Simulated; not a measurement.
# Sb4As2S4, PBE: a self-consistent calculation at fixed positions

Program: an electronic-structure code (development build), plane waves with its own PAW datasets. The cell is strained, with displaced atoms. It was generated, and needn't be a real material.

## Input

Lengths are in Å, energies in eV and positions fractional. Keys for the starting density, mixing and convergence are left out.

```yaml
crystal:
  lattice:
    - [0.019135, 3.929465, -0.001305]
    - [5.528265, -1.938754, 0.038097]
    - [-0.11772, 1.968227, -11.732867]
  atoms:
    - { symbol: Sb, position: [0.963609, 0.742055, 0.830278] }
    - { symbol: Sb, position: [0.054426, 0.267387, 0.175205] }
    - { symbol: Sb, position: [0.807607, 0.224607, 0.59986] }
    - { symbol: Sb, position: [0.183234, 0.767631, 0.393753] }
    - { symbol: As, position: [0.403727, 0.781857, 0.989941] }
    - { symbol: As, position: [0.59585, 0.228886, 0.017121] }
    - { symbol: S, position: [0.210021, 0.187908, 0.765416] }
    - { symbol: S, position: [0.794179, 0.82185, 0.234679] }
    - { symbol: S, position: [0.607555, 0.777743, 0.593097] }
    - { symbol: S, position: [0.417235, 0.210572, 0.407919] }
kpoints:
  mp_grid: { grid: [5, 3, 2], shift: [0.0, 0.0, 0.5] }
magnetization:
  spin_polarized: false
scf:
  occupations: { method: fermi_dirac }
  lower_state_search: "off"
hamiltonian:
  pseudopotentials: { kind: paw }
  xc: pbe
basis:
  ecutwfc: 420
```

## Result

- Free energy: -39259.7841 eV per cell, -3925.9784 eV per atom (its zero depends on the PAW datasets)
- Energy extrapolated to zero smearing: -39259.7791 eV per cell
- Valence electrons: 114
- k-points at the start of the run: 15
- Spin: not polarised

Electrons near each atom are the smooth valence density's integral over a sphere (radii in Å: Sb 1.40, As 1.40, S 1.32). The spheres may overlap, only waves up to 11 Å⁻¹ are summed, and the values aren't ionic charges.

| Atom | Electrons |
|---|---|
| Sb 1 | 12.96 |
| Sb 2 | 12.99 |
| Sb 3 | 12.85 |
| Sb 4 | 12.87 |
| As 5 | 13.95 |
| As 6 | 13.96 |
| S 7 | 5.20 |
| S 8 | 5.22 |
| S 9 | 5.21 |
| S 10 | 5.24 |

Long-wave Fourier components of the smooth valence density, as its integral over the cell times exp(-iG·r), in electrons:

| h k l | d, Å | Re | Im |
|---|---|---|---|
| 0 0 1 | 11.731 | 11.1 | -1.29 |
| 0 0 2 | 5.865 | 13.1 | -0.42 |
| 0 1 0 | 5.537 | 11.5 | -0.05 |
| 0 1 -1 | 5.042 | 5.23 | -0.04 |
| 0 1 1 | 4.973 | -6.21 | 0.95 |
| 0 1 -2 | 4.062 | 37.2 | -0.28 |
| 0 1 2 | 3.991 | -30.4 | 0.12 |
| 0 0 3 | 3.910 | 8.14 | 0.04 |
| 1 0 0 | 3.672 | 4.91 | -0.50 |
| 1 0 1 | 3.666 | -21.4 | -1.08 |
| 1 -1 1 | 3.651 | 6.54 | -0.20 |
| 1 -1 0 | 3.643 | -19.7 | -0.90 |
| 1 0 -1 | 3.362 | -0.06 | -1.30 |
| 1 0 2 | 3.348 | -10.4 | 3.19 |

This state isn't known to be the ground state.
